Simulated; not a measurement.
# Au4Zn5Lu, LDA: a self-consistent calculation at fixed positions

Program: an electronic-structure code (development build), plane waves with its own PAW datasets. The cell is a stack of two films. It was generated, and needn't be a real material.

## Input

Lengths are in Å, energies in eV and positions fractional. Keys for the starting density, mixing and convergence are left out.

```yaml
crystal:
  lattice:
    - [3.467656, -0.049924, 0.018518]
    - [-0.049924, 3.356371, 0.009069]
    - [0.090313, 0.044226, 16.615806]
  atoms:
    - { symbol: Au, position: [0.762123, 0.082642, 0.119595] }
    - { symbol: Au, position: [0.68136, 0.080359, 0.29432] }
    - { symbol: Au, position: [0.668766, 0.980365, 0.483622] }
    - { symbol: Au, position: [0.654271, 0.991337, 0.641507] }
    - { symbol: Zn, position: [0.190939, 0.496298, 0.054199] }
    - { symbol: Zn, position: [0.260273, 0.548197, 0.223455] }
    - { symbol: Zn, position: [0.127611, 0.494893, 0.381637] }
    - { symbol: Zn, position: [0.221483, 0.578004, 0.563875] }
    - { symbol: Lu, position: [0.252483, 0.204574, 0.902523] }
    - { symbol: Zn, position: [0.797909, 0.672419, 0.793926] }
kpoints:
  mp_grid: { grid: [5, 5, 1], shift: [0.5, 0.0, 0.0] }
magnetization:
  spin_polarized: false
scf:
  occupations: { method: fermi_dirac }
  lower_state_search: "off"
hamiltonian:
  pseudopotentials: { kind: paw }
  xc: lda
basis:
  ecutwfc: 420
```

## Result

- Free energy: -82182.9089 eV per cell, -8218.2909 eV per atom (its zero depends on the PAW datasets)
- Energy extrapolated to zero smearing: -82182.8390 eV per cell
- Valence electrons: 161
- k-points at the start of the run: 13
- Spin: not polarised

Electrons near each atom are the smooth valence density's integral over a sphere (radii in Å: Au 1.40, Zn 1.40, Lu 1.40). The spheres may overlap, only waves up to 11 Å⁻¹ are summed, and the values aren't ionic charges.

| Atom | Electrons |
|---|---|
| Au 1 | 17.89 |
| Au 2 | 17.91 |
| Au 3 | 17.88 |
| Au 4 | 17.81 |
| Zn 5 | 11.52 |
| Zn 6 | 11.33 |
| Zn 7 | 11.18 |
| Zn 8 | 11.44 |
| Lu 9 | 22.85 |
| Zn 10 | 11.09 |

Long-wave Fourier components of the smooth valence density, as its integral over the cell times exp(-iG·r), in electrons:

| h k l | d, Å | Re | Im |
|---|---|---|---|
| 0 0 1 | 16.615 | -4.96 | -11.6 |
| 0 0 2 | 8.307 | 5.08 | -1.76 |
| 0 0 3 | 5.538 | -9.60 | 16.4 |
| 0 0 4 | 4.154 | -19.2 | -11.0 |
| 1 0 0 | 3.466 | -5.28 | 4.49 |
| 1 0 1 | 3.401 | 13.3 | -23.1 |
| 1 0 -1 | 3.386 | 7.82 | -18.6 |
| 0 1 0 | 3.355 | 14.5 | -13.4 |
| 0 0 5 | 3.323 | -23.4 | -12.3 |
| 0 1 1 | 3.292 | -16.0 | -16.8 |
| 0 1 -1 | 3.285 | -1.06 | -23.8 |
| 1 0 2 | 3.212 | 20.8 | -11.8 |
| 1 0 -2 | 3.187 | -16.2 | -24.0 |
| 0 1 2 | 3.117 | 14.3 | -12.8 |

This state isn't known to be the ground state.
